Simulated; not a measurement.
# CrRbC2S7, r2SCAN: a self-consistent calculation at fixed positions

Program: an electronic-structure code (development build), plane waves with its own PAW datasets. The cell is a known structure type with other elements put in, then strained and with its atoms displaced. It was generated, and needn't be a real material.

## Input

Lengths are in Å, energies in eV and positions fractional. Keys for the starting density, mixing and convergence are left out.

```yaml
crystal:
  lattice:
    - [4.250404, 4.781266, -0.076095]
    - [4.190371, -4.727936, -0.043818]
    - [0.955787, 0.026511, -6.198558]
  atoms:
    - { symbol: Cr, position: [0.492952, 0.496579, 0.00853] }
    - { symbol: Rb, position: [0.103979, 0.91442, 0.495079] }
    - { symbol: C, position: [0.043041, 0.35667, 0.914265] }
    - { symbol: C, position: [0.642922, 0.946435, 0.086136] }
    - { symbol: S, position: [0.816394, 0.474587, 0.763467] }
    - { symbol: S, position: [0.526968, 0.177683, 0.228456] }
    - { symbol: S, position: [0.5196, 0.849564, 0.82077] }
    - { symbol: S, position: [0.146264, 0.483296, 0.182426] }
    - { symbol: S, position: [0.311257, 0.372003, 0.71006] }
    - { symbol: S, position: [0.619381, 0.678041, 0.276405] }
    - { symbol: S, position: [0.978254, 0.027938, 0.003337] }
kpoints:
  mp_grid: { grid: [3, 3, 3], shift: [0.5, 0.5, 0.5] }
magnetization:
  spin_polarized: false
scf:
  occupations: { method: fermi_dirac, width: 0.0573 }
  lower_state_search: "off"
hamiltonian:
  pseudopotentials: { kind: paw }
  xc: r2scan
basis:
  ecutwfc: 500
```

## Result

- Free energy: -13502.7201 eV per cell, -1227.5200 eV per atom (its zero depends on the PAW datasets)
- Energy extrapolated to zero smearing: -13502.6922 eV per cell
- Valence electrons: 73
- k-points at the start of the run: 14
- Spin: not polarised

Electrons near each atom are the smooth valence density's integral over a sphere (radii in Å: Cr 1.40, Rb 1.40, C 1.06, S 1.32). The spheres may overlap, only waves up to 11 Å⁻¹ are summed, and the values aren't ionic charges.

| Atom | Electrons |
|---|---|
| Cr 1 | 13.47 |
| Rb 2 | 7.46 |
| C 3 | 3.49 |
| C 4 | 3.54 |
| S 5 | 5.22 |
| S 6 | 5.29 |
| S 7 | 5.19 |
| S 8 | 5.19 |
| S 9 | 5.20 |
| S 10 | 5.29 |
| S 11 | 5.16 |

Long-wave Fourier components of the smooth valence density, as its integral over the cell times exp(-iG·r), in electrons:

| h k l | d, Å | Re | Im |
|---|---|---|---|
| 1 0 0 | 6.299 | -10.9 | -1.69 |
| 0 1 0 | 6.228 | -10.6 | 0.13 |
| 0 0 1 | 6.184 | 19.2 | -1.05 |
| 1 -1 0 | 4.754 | 14.5 | 4.84 |
| 1 0 1 | 4.731 | -10.3 | 9.00 |
| 0 1 1 | 4.678 | -9.78 | -7.43 |
| 1 1 0 | 4.162 | 5.75 | -0.45 |
| 1 0 -1 | 4.151 | -12.5 | 0.71 |
| 0 1 -1 | 4.146 | -12.8 | -1.31 |
| 1 -1 1 | 3.781 | 7.04 | 11.3 |
| 1 -1 -1 | 3.757 | 7.09 | 12.4 |
| 1 1 1 | 3.754 | 9.75 | -0.12 |
| 1 1 -1 | 3.214 | -1.76 | 1.70 |
| 2 0 0 | 3.149 | 15.6 | -8.94 |

This state isn't known to be the ground state.
